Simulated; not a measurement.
# Ti2La2N2, HSE06: a self-consistent calculation at fixed positions

Program: an electronic-structure code (development build), plane waves with its own PAW datasets. The cell is a known structure type with other elements put in, at an estimated volume. It was generated, and needn't be a real material.

## Input

Lengths are in Å, energies in eV and positions fractional. Keys for the starting density, mixing and convergence are left out.

```yaml
crystal:
  lattice:
    - [3.62721011, 0.0, 0.0]
    - [0.0, 3.62721011, 0.0]
    - [0.0, 0.0, 7.67911928]
  atoms:
    - { symbol: Ti, position: [0.0, 0.5, 0.0839], spin: 1.0 }
    - { symbol: Ti, position: [0.5, 0.0, 0.9161], spin: 1.0 }
    - { symbol: La, position: [0.0, 0.5, 0.6503], spin: 0.0 }
    - { symbol: La, position: [0.5, 0.0, 0.3497], spin: 0.0 }
    - { symbol: "N", position: [0.0, 0.5, 0.33], spin: 0.0 }
    - { symbol: "N", position: [0.5, 0.0, 0.67], spin: 0.0 }
kpoints:
  mp_grid: { grid: [5, 5, 3], shift: [0, 0, 0] }
magnetization:
  spin_polarized: true
scf:
  occupations: { method: fermi_dirac }
hamiltonian:
  pseudopotentials: { kind: paw }
  xc: hse06
basis:
  ecutwfc: 420
```

## Result

- Free energy: -18280.0913 eV per cell, -3046.6819 eV per atom (its zero depends on the PAW datasets)
- Energy extrapolated to zero smearing: -18280.0556 eV per cell
- Valence electrons: 56
- k-points at the start of the run: 12
- Spin: collinear
- Total spin moment of the cell: about 3.5 μB

Electrons near each atom are the smooth valence density's integral over a sphere (radii in Å: Ti 1.40, La 1.40, N 1.02). The spheres may overlap, only waves up to 11 Å⁻¹ are summed, and the values aren't ionic charges. The spin moments are the program's own, from other spheres that don't overlap.

| Atom | Electrons | Spin moment, μB |
|---|---|---|
| Ti 1 | 11.16 | 0.59 |
| Ti 2 | 11.16 | 0.59 |
| La 3 | 8.40 | 0.11 |
| La 4 | 8.40 | 0.11 |
| N 5 | 4.99 | -0.04 |
| N 6 | 4.99 | -0.04 |

Long-wave Fourier components of the smooth valence density, as its integral over the cell times exp(-iG·r), in electrons:

| h k l | d, Å | Re | Im |
|---|---|---|---|
| 0 0 1 | 7.679 | 3.56 | 0.00 |
| 0 0 2 | 3.840 | 0.61 | 0.00 |
| 0 1 1 | 3.280 | 0.00 | 6.85 |
| 0 1 -1 | 3.280 | 0.00 | -6.85 |
| 1 0 1 | 3.280 | 0.00 | -6.85 |
| 1 0 -1 | 3.280 | 0.00 | 6.85 |
| 0 1 2 | 2.637 | 0.00 | 12.0 |
| 0 1 -2 | 2.637 | 0.00 | -12.0 |
| 1 0 2 | 2.637 | 0.00 | -12.0 |
| 1 0 -2 | 2.637 | 0.00 | 12.0 |
| 1 1 0 | 2.565 | -24.4 | 0.00 |
| 1 -1 0 | 2.565 | -24.4 | 0.00 |
| 0 0 3 | 2.560 | 11.5 | 0.00 |
| 1 1 1 | 2.433 | -4.38 | 0.00 |

This state isn't known to be the ground state. A hybrid can settle in a wrong state on a partly filled d or f shell, so these values are doubtful.
